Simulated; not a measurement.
# C2SnH3F, r2SCAN: a self-consistent calculation at fixed positions

Program: an electronic-structure code (development build), plane waves with its own PAW datasets. The system is an isolated atom, molecule or cluster in a periodic box.

## Input

Lengths are in Å, energies in eV and positions fractional. Keys for the starting density, mixing and convergence are left out.

```yaml
crystal:
  lattice:
    - [12.926904, 0.0, 0.0]
    - [0.0, 15.475358, 0.0]
    - [0.0, 0.0, 13.322141]
  atoms:
    - { symbol: C, position: [0.479403747, 0.402910136, 0.522869759] }
    - { symbol: C, position: [0.490491026, 0.480883861, 0.51764051] }
    - { symbol: Sn, position: [0.512972976, 0.617075306, 0.506571372] }
    - { symbol: H, position: [0.471424395, 0.334199913, 0.527306812] }
    - { symbol: H, position: [0.573308608, 0.655069959, 0.61178439] }
    - { symbol: F, position: [0.599914788, 0.643166619, 0.38821561] }
    - { symbol: H, position: [0.400085212, 0.665800087, 0.489955281] }
kpoints:
  mp_grid: { grid: [1, 1, 1], shift: [0.0, 0.0, 0.0] }
magnetization:
  spin_polarized: false
scf:
  occupations: { method: fixed }
  lower_state_search: "off"
hamiltonian:
  pseudopotentials: { kind: paw }
  xc: r2scan
basis:
  ecutwfc: 500
```

## Result

- Free energy: -7395.9798 eV per cell, -1056.5685 eV per atom (its zero depends on the PAW datasets)
- Valence electrons: 32
- k-points at the start of the run: 1
- Spin: not polarised

Electrons near each atom are the smooth valence density's integral over a sphere (radii in Å: C 1.06, Sn 1.40, H 0.66, F 0.96). The spheres may overlap, only waves up to 11 Å⁻¹ are summed, and the values aren't ionic charges.

| Atom | Electrons |
|---|---|
| C 1 | 4.45 |
| C 2 | 4.31 |
| Sn 3 | 12.54 |
| H 4 | 0.85 |
| H 5 | 0.66 |
| F 6 | 6.70 |
| H 7 | 0.68 |

Long-wave Fourier components of the smooth valence density, as its integral over the cell times exp(-iG·r), in electrons:

| h k l | d, Å | Re | Im |
|---|---|---|---|
| 0 1 0 | 15.475 | -23.1 | 12.7 |
| 0 0 1 | 13.322 | -29.1 | -2.35 |
| 1 0 0 | 12.927 | -29.3 | 4.24 |
| 0 1 1 | 10.096 | 24.5 | -9.75 |
| 0 1 -1 | 10.096 | 18.0 | -12.1 |
| 1 1 0 | 9.921 | 17.1 | -13.7 |
| 1 -1 0 | 9.921 | 25.6 | 8.48 |
| 1 0 1 | 9.277 | 29.3 | -1.55 |
| 1 0 -1 | 9.277 | 24.4 | -4.60 |
| 1 1 1 | 7.957 | -20.6 | 12.6 |
| 1 1 -1 | 7.957 | -12.3 | 10.4 |
| 1 -1 1 | 7.957 | -22.1 | -10.1 |
| 1 -1 -1 | 7.957 | -24.1 | -5.34 |
| 0 2 0 | 7.738 | 3.45 | -15.6 |

This state isn't known to be the ground state.
